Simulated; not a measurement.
# LuSe2, PBE: a self-consistent calculation at fixed positions

Program: an electronic-structure code (development build), plane waves with its own PAW datasets. The system is an isolated atom, molecule or cluster in a periodic box.

## Input

Lengths are in Å, energies in eV and positions fractional. Keys for the starting density, mixing and convergence are left out.

```yaml
crystal:
  lattice:
    - [11.837649, 0.0, 0.0]
    - [0.0, 11.837649, 0.0]
    - [0.0, 0.0, 11.837649]
  atoms:
    - { symbol: Lu, position: [0.5, 0.5, 0.5] }
    - { symbol: Se, position: [0.382579347, 0.382579347, 0.357046052] }
    - { symbol: Se, position: [0.617420653, 0.382579347, 0.642953948] }
kpoints:
  mp_grid: { grid: [1, 1, 1], shift: [0.0, 0.0, 0.0] }
magnetization:
  spin_polarized: true
scf:
  occupations: { method: methfessel_paxton, width: 0.0299 }
hamiltonian:
  pseudopotentials: { kind: paw }
  xc: pbe
basis:
  ecutwfc: 420
```

## Result

- Free energy: -25669.3344 eV per cell, -8556.4448 eV per atom (its zero depends on the PAW datasets)
- Energy extrapolated to zero smearing: -25669.3344 eV per cell
- Valence electrons: 57
- k-points at the start of the run: 1
- Spin: collinear
- Total spin moment of the cell: about 1.0 μB

Electrons near each atom are the smooth valence density's integral over a sphere (radii in Å: Lu 1.40, Se 1.40). The spheres may overlap, only waves up to 11 Å⁻¹ are summed, and the values aren't ionic charges. The spin moments are the program's own, from other spheres that don't overlap.

| Atom | Electrons | Spin moment, μB |
|---|---|---|
| Lu 1 | 22.85 | -0.02 |
| Se 2 | 14.83 | 0.28 |
| Se 3 | 14.83 | 0.28 |

Long-wave Fourier components of the smooth valence density, as its integral over the cell times exp(-iG·r), in electrons:

| h k l | d, Å | Re | Im |
|---|---|---|---|
| 0 0 1 | 11.838 | -43.3 | 0.00 |
| 0 1 0 | 11.838 | -47.1 | -21.5 |
| 1 0 0 | 11.838 | -47.0 | 0.00 |
| 0 1 1 | 8.370 | 37.2 | 13.1 |
| 0 1 -1 | 8.370 | 37.2 | 13.1 |
| 1 0 1 | 8.370 | 20.9 | 0.00 |
| 1 0 -1 | 8.370 | 53.3 | 0.00 |
| 1 1 0 | 8.370 | 39.8 | 15.5 |
| 1 -1 0 | 8.370 | 39.8 | -15.5 |
| 1 1 1 | 6.835 | -20.9 | 1.02 |
| 1 1 -1 | 6.835 | -44.2 | -19.9 |
| 1 -1 1 | 6.835 | -20.9 | -1.02 |
| 1 -1 -1 | 6.835 | -44.2 | 19.9 |
| 0 0 2 | 5.919 | 15.4 | 0.00 |

This state isn't known to be the ground state.
